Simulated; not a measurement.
# Hf2Si4, r2SCAN: a self-consistent calculation at fixed positions

Program: an electronic-structure code (development build), plane waves with its own PAW datasets. The cell is a known structure type with other elements put in, at an estimated volume. It was generated, and needn't be a real material.

## Input

Lengths are in Å, energies in eV and positions fractional. Keys for the starting density, mixing and convergence are left out.

```yaml
crystal:
  lattice:
    - [3.70907, 0.0, 0.0]
    - [1.854535, -7.292929, 0.0]
    - [0.0, 0.0, -3.674462]
  atoms:
    - { symbol: Hf, position: [0.106, 0.788, 0.75] }
    - { symbol: Hf, position: [0.894, 0.212, 0.25] }
    - { symbol: Si, position: [0.75, 0.5, 0.75] }
    - { symbol: Si, position: [0.25, 0.5, 0.25] }
    - { symbol: Si, position: [0.441, 0.118, 0.75] }
    - { symbol: Si, position: [0.559, 0.882, 0.25] }
kpoints:
  mp_grid: { grid: [5, 3, 5], shift: [0.5, 0.5, 0.0] }
magnetization:
  spin_polarized: false
scf:
  occupations: { method: fermi_dirac }
  lower_state_search: "off"
hamiltonian:
  pseudopotentials: { kind: paw }
  xc: r2scan
basis:
  ecutwfc: 500
```

## Result

- Free energy: -34025.7035 eV per cell, -5670.9506 eV per atom (its zero depends on the PAW datasets)
- Energy extrapolated to zero smearing: -34025.6862 eV per cell
- Valence electrons: 68
- k-points at the start of the run: 24
- Spin: not polarised

Electrons near each atom are the smooth valence density's integral over a sphere (radii in Å: Hf 1.40, Si 1.40). The spheres may overlap, only waves up to 11 Å⁻¹ are summed, and the values aren't ionic charges.

| Atom | Electrons |
|---|---|
| Hf 1 | 24.15 |
| Hf 2 | 24.15 |
| Si 3 | 3.48 |
| Si 4 | 3.48 |
| Si 5 | 3.60 |
| Si 6 | 3.60 |

Long-wave Fourier components of the smooth valence density, as its integral over the cell times exp(-iG·r), in electrons:

| h k l | d, Å | Re | Im |
|---|---|---|---|
| 0 1 0 | 7.293 | 9.63 | 0.00 |
| 0 2 0 | 3.647 | -31.1 | 0.00 |
| 1 0 0 | 3.595 | 27.4 | 0.00 |
| 1 1 0 | 3.595 | 27.4 | 0.00 |
| 0 1 1 | 3.281 | -33.9 | 0.00 |
| 0 1 -1 | 3.281 | 33.9 | 0.00 |
| 1 2 0 | 2.949 | -15.2 | 0.00 |
| 1 -1 0 | 2.949 | -15.2 | 0.00 |
| 0 2 1 | 2.588 | -13.0 | 0.00 |
| 0 2 -1 | 2.588 | 13.0 | 0.00 |
| 1 0 1 | 2.570 | 18.4 | 0.00 |
| 1 0 -1 | 2.570 | -18.4 | 0.00 |
| 1 1 1 | 2.570 | -18.4 | 0.00 |
| 1 1 -1 | 2.570 | 18.4 | 0.00 |

This state isn't known to be the ground state.
